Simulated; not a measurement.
# Pr3Cu3, PBE: a self-consistent calculation at fixed positions

Program: an electronic-structure code (development build), plane waves with its own PAW datasets. The cell is a slab in vacuum. It was generated, and needn't be a real material.

## Input

Lengths are in Å, energies in eV and positions fractional. Keys for the starting density, mixing and convergence are left out.

```yaml
crystal:
  lattice:
    - [5.06558, 0.0, 0.0]
    - [-0.027509, 3.641769, 0.0]
    - [0.0, 0.0, 18.053404]
  atoms:
    - { symbol: Pr, position: [0.261621, 0.480198, 0.064379], spin: 2.0 }
    - { symbol: Pr, position: [0.734962, 0.538963, 0.210263], spin: 2.0 }
    - { symbol: Pr, position: [0.241649, 0.518301, 0.341386], spin: 2.0 }
    - { symbol: Cu, position: [0.719914, 0.996155, 0.073059], spin: 1.0 }
    - { symbol: Cu, position: [0.244945, 0.998704, 0.210673], spin: 1.0 }
    - { symbol: Cu, position: [0.748618, 0.975, 0.339672], spin: 1.0 }
kpoints:
  mp_grid: { grid: [4, 5, 1], shift: [0.0, 0.5, 0.0] }
magnetization:
  spin_polarized: true
scf:
  occupations: { method: fermi_dirac }
hamiltonian:
  pseudopotentials: { kind: paw }
  xc: pbe
basis:
  ecutwfc: 420
```

## Result

- Free energy: -40677.9287 eV per cell, -6779.6548 eV per atom (its zero depends on the PAW datasets)
- Energy extrapolated to zero smearing: -40677.6093 eV per cell
- Valence electrons: 96
- k-points at the start of the run: 11
- Spin: collinear
- Total spin moment of the cell: about 7.7 μB

Electrons near each atom are the smooth valence density's integral over a sphere (radii in Å: Pr 1.40, Cu 1.40). The spheres may overlap, only waves up to 11 Å⁻¹ are summed, and the values aren't ionic charges. The spin moments are the program's own, from other spheres that don't overlap.

| Atom | Electrons | Spin moment, μB |
|---|---|---|
| Pr 1 | 10.46 | 2.34 |
| Pr 2 | 10.51 | 2.12 |
| Pr 3 | 10.49 | 2.29 |
| Cu 4 | 18.34 | 0.02 |
| Cu 5 | 18.41 | 0.04 |
| Cu 6 | 18.36 | 0.01 |

Long-wave Fourier components of the smooth valence density, as its integral over the cell times exp(-iG·r), in electrons:

| h k l | d, Å | Re | Im |
|---|---|---|---|
| 0 0 1 | 18.053 | 19.3 | -70.4 |
| 0 0 2 | 9.027 | -20.0 | -10.2 |
| 0 0 3 | 6.018 | 15.7 | -9.99 |
| 1 0 0 | 5.065 | -3.94 | 7.82 |
| 1 0 1 | 4.877 | -0.90 | 2.30 |
| 1 0 -1 | 4.877 | -6.63 | -1.16 |
| 0 0 4 | 4.513 | -7.26 | -23.2 |
| 1 0 2 | 4.417 | -6.71 | 11.3 |
| 1 0 -2 | 4.417 | 2.26 | 4.59 |
| 1 0 3 | 3.875 | 15.2 | 18.0 |
| 1 0 -3 | 3.875 | -15.9 | 11.3 |
| 0 1 0 | 3.642 | 26.2 | 4.68 |
| 0 0 5 | 3.611 | 0.88 | -3.83 |
| 0 1 1 | 3.570 | 9.73 | -21.8 |

This state isn't known to be the ground state. An open f shell has many self-consistent states, and a run often ends in a higher one.
